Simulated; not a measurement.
# PtRuF6, PBE with spin-orbit coupling: a self-consistent calculation at fixed positions

Program: an electronic-structure code (development build), plane waves with its own PAW datasets. The cell is a known structure type with other elements put in, then strained and with its atoms displaced. It was generated, and needn't be a real material.

## Input

Lengths are in Å, energies in eV and positions fractional. Keys for the starting density, mixing and convergence are left out.

```yaml
crystal:
  lattice:
    - [4.93039, 0.02325, 0.04143]
    - [-2.44506, 4.246345, -0.000333]
    - [0.024719, -2.816975, 4.550534]
  atoms:
    - { symbol: Pt, position: [0.991327, 0.993756, 0.001427] }
    - { symbol: Ru, position: [0.499065, 0.997013, 0.49401], spin: 2, spin_axis: [0.00462, -0.52635, 0.85026] }
    - { symbol: F, position: [0.230481, 0.87677, 0.759672] }
    - { symbol: F, position: [0.877252, 0.115675, 0.745297] }
    - { symbol: F, position: [0.629007, 0.500227, 0.738132] }
    - { symbol: F, position: [0.767873, 0.125555, 0.24757] }
    - { symbol: F, position: [0.126405, 0.891716, 0.242554] }
    - { symbol: F, position: [0.371572, 0.476935, 0.245552] }
kpoints:
  mp_grid: { grid: [5, 5, 4], shift: [0.0, 0.0, 0.0] }
magnetization:
  noncollinear: true
  spin_orbit: true
scf:
  occupations: { method: fermi_dirac }
hamiltonian:
  pseudopotentials: { kind: paw_fr }
  xc: pbe
basis:
  ecutwfc: 420
```

## Result

- Free energy: -23279.8091 eV per cell, -2909.9761 eV per atom (its zero depends on the PAW datasets)
- Energy extrapolated to zero smearing: -23279.7901 eV per cell
- Valence electrons: 76
- k-points at the start of the run: 100
- Spin: spinor wavefunctions, with every site's spin moment under 0.01 μB

Electrons near each atom are the smooth valence density's integral over a sphere (radii in Å: Pt 1.40, Ru 1.40, F 0.96). The spheres may overlap, only waves up to 11 Å⁻¹ are summed, and the values aren't ionic charges.

| Atom | Electrons |
|---|---|
| Pt 1 | 18.44 |
| Ru 2 | 15.68 |
| F 3 | 6.84 |
| F 4 | 6.80 |
| F 5 | 6.82 |
| F 6 | 6.89 |
| F 7 | 6.87 |
| F 8 | 6.79 |

Long-wave Fourier components of the smooth valence density, as its integral over the cell times exp(-iG·r), in electrons:

| h k l | d, Å | Re | Im |
|---|---|---|---|
| 0 0 1 | 4.564 | 1.71 | -0.59 |
| 1 0 0 | 4.111 | 2.97 | 0.56 |
| 0 1 -1 | 4.055 | 3.60 | 1.47 |
| 1 -1 0 | 4.047 | 3.86 | -0.39 |
| 0 1 0 | 3.631 | 28.8 | -0.42 |
| 1 -1 1 | 3.626 | 28.2 | -0.50 |
| 1 0 -1 | 3.600 | 28.5 | -0.78 |
| 1 0 1 | 2.699 | 14.1 | 0.09 |
| 0 1 -2 | 2.655 | 13.6 | 0.27 |
| 1 -1 -1 | 2.653 | 13.0 | 0.10 |
| 1 1 -1 | 2.470 | 4.15 | 0.47 |
| 2 -1 0 | 2.465 | 1.96 | 0.42 |
| 1 -2 1 | 2.450 | 3.80 | -0.28 |
| 0 1 1 | 2.313 | 0.11 | 0.03 |

This state isn't known to be the ground state.
